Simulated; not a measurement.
# SiV3, PBE0: a self-consistent calculation at fixed positions

Program: an electronic-structure code (development build), plane waves with its own PAW datasets. The cell is a known structure type with other elements put in, at an estimated volume. It was generated, and needn't be a real material.

## Input

Lengths are in Å, energies in eV and positions fractional. Keys for the starting density, mixing and convergence are left out.

```yaml
crystal:
  lattice:
    - [4.759747, 0.0, 0.0]
    - [0.0, 4.759747, 0.0]
    - [0.0, 0.0, 4.759747]
  atoms:
    - { symbol: Si, position: [0.0, 0.0, 0.0] }
    - { symbol: V, position: [0.5, 0.0, 0.5] }
    - { symbol: V, position: [0.0, 0.5, 0.5] }
    - { symbol: V, position: [0.5, 0.5, 0.0] }
kpoints:
  mp_grid: { grid: [2, 2, 2], shift: [0, 0, 0] }
magnetization:
  spin_polarized: false
scf:
  occupations: { method: fermi_dirac }
hamiltonian:
  pseudopotentials: { kind: paw }
  xc: pbe0
basis:
  ecutwfc: 420
```

## Result

The hybrid ran on the mesh above. Its free energy and density were then corrected to a 4×4×4 mesh, by adding the change that a PBE run showed between the two meshes.

- Free energy: -9360.7833 eV per cell, -2340.1958 eV per atom (its zero depends on the PAW datasets)
- Valence electrons: 43
- k-points at the start of the run: 4
- Spin: not polarised

Electrons near each atom are the smooth valence density's integral over a sphere (radii in Å: Si 1.40, V 1.40). The spheres may overlap, only waves up to 11 Å⁻¹ are summed, and the values aren't ionic charges.

| Atom | Electrons |
|---|---|
| Si 1 | 2.67 |
| V 2 | 11.38 |
| V 3 | 11.38 |
| V 4 | 11.38 |

Long-wave Fourier components of the smooth valence density, as its integral over the cell times exp(-iG·r), in electrons:

| h k l | d, Å | Re | Im |
|---|---|---|---|
| 0 0 1 | 4.760 | -8.23 | 0.00 |
| 0 1 0 | 4.760 | -8.23 | 0.00 |
| 1 0 0 | 4.760 | -8.23 | 0.00 |
| 0 1 1 | 3.366 | -7.44 | 0.00 |
| 0 1 -1 | 3.366 | -7.44 | 0.00 |
| 1 0 1 | 3.366 | -7.44 | 0.00 |
| 1 0 -1 | 3.366 | -7.44 | 0.00 |
| 1 1 0 | 3.366 | -7.44 | 0.00 |
| 1 -1 0 | 3.366 | -7.44 | 0.00 |
| 1 1 1 | 2.748 | 23.5 | 0.00 |
| 1 1 -1 | 2.748 | 23.5 | 0.00 |
| 1 -1 1 | 2.748 | 23.5 | 0.00 |
| 1 -1 -1 | 2.748 | 23.5 | 0.00 |
| 0 0 2 | 2.380 | 20.6 | 0.00 |

A later search on this cell and these settings reached a state 191 meV per atom lower, so the state above isn't the ground state.
